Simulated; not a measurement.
# Cl8I3Sb, PBE: a self-consistent calculation at fixed positions

Program: an electronic-structure code (development build), plane waves with its own PAW datasets. The cell is a crystal's, with a point defect. It was generated, and needn't be a real material.

## Input

Lengths are in Å, energies in eV and positions fractional. Keys for the starting density, mixing and convergence are left out.

```yaml
crystal:
  lattice:
    - [7.143875, 0.062105, -0.022653]
    - [1.111126, 7.484025, 0.043142]
    - [0.955845, 0.144648, 7.548242]
  atoms:
    - { symbol: Cl, position: [0.50138, 0.250872, 0.91703] }
    - { symbol: Cl, position: [0.494283, 0.74655, 0.131424] }
    - { symbol: Cl, position: [0.818096, 0.240603, 0.504695] }
    - { symbol: I, position: [0.213401, 0.773075, 0.514615] }
    - { symbol: Cl, position: [0.711334, 0.695528, 0.423195] }
    - { symbol: Cl, position: [0.289331, 0.293547, 0.572352] }
    - { symbol: Sb, position: [0.005455, 0.513159, 0.480215] }
    - { symbol: Cl, position: [0.981042, 0.051444, 0.976806] }
    - { symbol: I, position: [0.610747, 0.226333, 0.201326] }
    - { symbol: I, position: [0.317951, 0.773008, 0.822886] }
    - { symbol: Cl, position: [0.120854, 0.434518, 0.217728] }
    - { symbol: Cl, position: [0.925045, 0.500686, 0.806156] }
kpoints:
  mp_grid: { grid: [3, 3, 3], shift: [0.0, 0.5, 0.0] }
magnetization:
  spin_polarized: false
scf:
  occupations: { method: fermi_dirac }
  lower_state_search: "off"
hamiltonian:
  pseudopotentials: { kind: paw }
  xc: pbe
basis:
  ecutwfc: 420
```

## Result

- Free energy: -37660.7581 eV per cell, -3138.3965 eV per atom (its zero depends on the PAW datasets)
- Energy extrapolated to zero smearing: -37660.7100 eV per cell
- Valence electrons: 122
- k-points at the start of the run: 14
- Spin: not polarised

Electrons near each atom are the smooth valence density's integral over a sphere (radii in Å: Cl 1.28, I 1.40, Sb 1.40). The spheres may overlap, only waves up to 11 Å⁻¹ are summed, and the values aren't ionic charges.

| Atom | Electrons |
|---|---|
| Cl 1 | 6.12 |
| Cl 2 | 6.09 |
| Cl 3 | 6.13 |
| I 4 | 15.15 |
| Cl 5 | 6.17 |
| Cl 6 | 6.15 |
| Sb 7 | 13.26 |
| Cl 8 | 5.98 |
| I 9 | 14.85 |
| I 10 | 14.95 |
| Cl 11 | 6.33 |
| Cl 12 | 6.14 |

Long-wave Fourier components of the smooth valence density, as the integral over the cell of the density times exp(-iG·r), in electrons:

| h k l | d, Å | Re | Im |
|---|---|---|---|
| 0 0 1 | 7.550 | -15.1 | -1.82 |
| 0 1 0 | 7.472 | -16.2 | 5.40 |
| 1 0 0 | 7.008 | 2.10 | -14.3 |
| 1 1 0 | 5.548 | 12.3 | 2.76 |
| 1 0 1 | 5.467 | -2.02 | 13.7 |
| 0 1 1 | 5.377 | -0.16 | -7.87 |
| 0 1 -1 | 5.247 | 32.8 | -12.3 |
| 1 0 -1 | 4.860 | -39.3 | -0.10 |
| 1 -1 0 | 4.764 | -42.6 | -3.62 |
| 1 1 1 | 4.729 | 23.4 | 6.47 |
| 1 1 -1 | 4.251 | -1.57 | -7.48 |
| 1 -1 1 | 4.152 | 13.3 | 0.04 |
| 1 -1 -1 | 3.917 | 10.9 | 6.64 |
| 0 0 2 | 3.775 | 13.0 | 4.59 |

This state isn't known to be the ground state.
